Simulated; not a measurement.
# N2Ti2I2, PBE: a self-consistent calculation at fixed positions

Program: an electronic-structure code (development build), plane waves with its own PAW datasets. The cell is strained, with displaced atoms. It was generated, and needn't be a real material.

## Input

Lengths are in Å, energies in eV and positions fractional. Keys for the starting density, mixing and convergence are left out.

```yaml
crystal:
  lattice:
    - [3.846851, -0.013998, 0.002928]
    - [-0.012485, 3.423954, -0.007527]
    - [0.006653, -0.019176, 8.694665]
  atoms:
    - { symbol: "N", position: [0.992902, 0.975504, 0.976398] }
    - { symbol: "N", position: [0.503117, 0.479504, 0.003787] }
    - { symbol: Ti, position: [0.006607, 0.480647, 0.083526] }
    - { symbol: Ti, position: [0.514505, 0.0121, 0.915884] }
    - { symbol: I, position: [0.014808, 0.998008, 0.319978] }
    - { symbol: I, position: [0.503331, 0.474979, 0.67614] }
kpoints:
  mp_grid: { grid: [5, 5, 2], shift: [0.0, 0.0, 0.0] }
magnetization:
  spin_polarized: false
scf:
  occupations: { method: fermi_dirac }
  lower_state_search: "off"
hamiltonian:
  pseudopotentials: { kind: paw }
  xc: pbe
basis:
  ecutwfc: 420
```

## Result

- Free energy: -20798.9257 eV per cell, -3466.4876 eV per atom (its zero depends on the PAW datasets)
- Energy extrapolated to zero smearing: -20798.9204 eV per cell
- Valence electrons: 68
- k-points at the start of the run: 26
- Spin: not polarised

Electrons near each atom are the smooth valence density's integral over a sphere (radii in Å: N 1.02, Ti 1.40, I 1.40). The spheres may overlap, only waves up to 11 Å⁻¹ are summed, and the values aren't ionic charges.

| Atom | Electrons |
|---|---|
| N 1 | 5.09 |
| N 2 | 5.16 |
| Ti 3 | 11.73 |
| Ti 4 | 12.17 |
| I 5 | 15.22 |
| I 6 | 15.22 |

Long-wave Fourier components of the smooth valence density, as its integral over the cell times exp(-iG·r), in electrons:

| h k l | d, Å | Re | Im |
|---|---|---|---|
| 0 0 1 | 8.695 | 14.9 | 0.49 |
| 0 0 2 | 4.347 | 1.21 | 0.67 |
| 1 0 0 | 3.847 | -0.04 | -0.18 |
| 1 0 1 | 3.520 | -1.49 | -27.1 |
| 1 0 -1 | 3.516 | 2.00 | 29.0 |
| 0 1 0 | 3.424 | 0.18 | -3.14 |
| 0 1 -1 | 3.191 | -1.19 | 10.4 |
| 0 1 1 | 3.181 | 1.52 | -11.4 |
| 0 0 3 | 2.898 | 25.6 | 1.94 |
| 1 0 2 | 2.883 | -0.47 | 5.02 |
| 1 0 -2 | 2.879 | -0.46 | -3.31 |
| 0 1 -2 | 2.696 | 1.07 | -26.7 |
| 0 1 2 | 2.684 | -2.25 | 26.9 |
| 1 -1 0 | 2.567 | 10.7 | -2.13 |

This state isn't known to be the ground state.
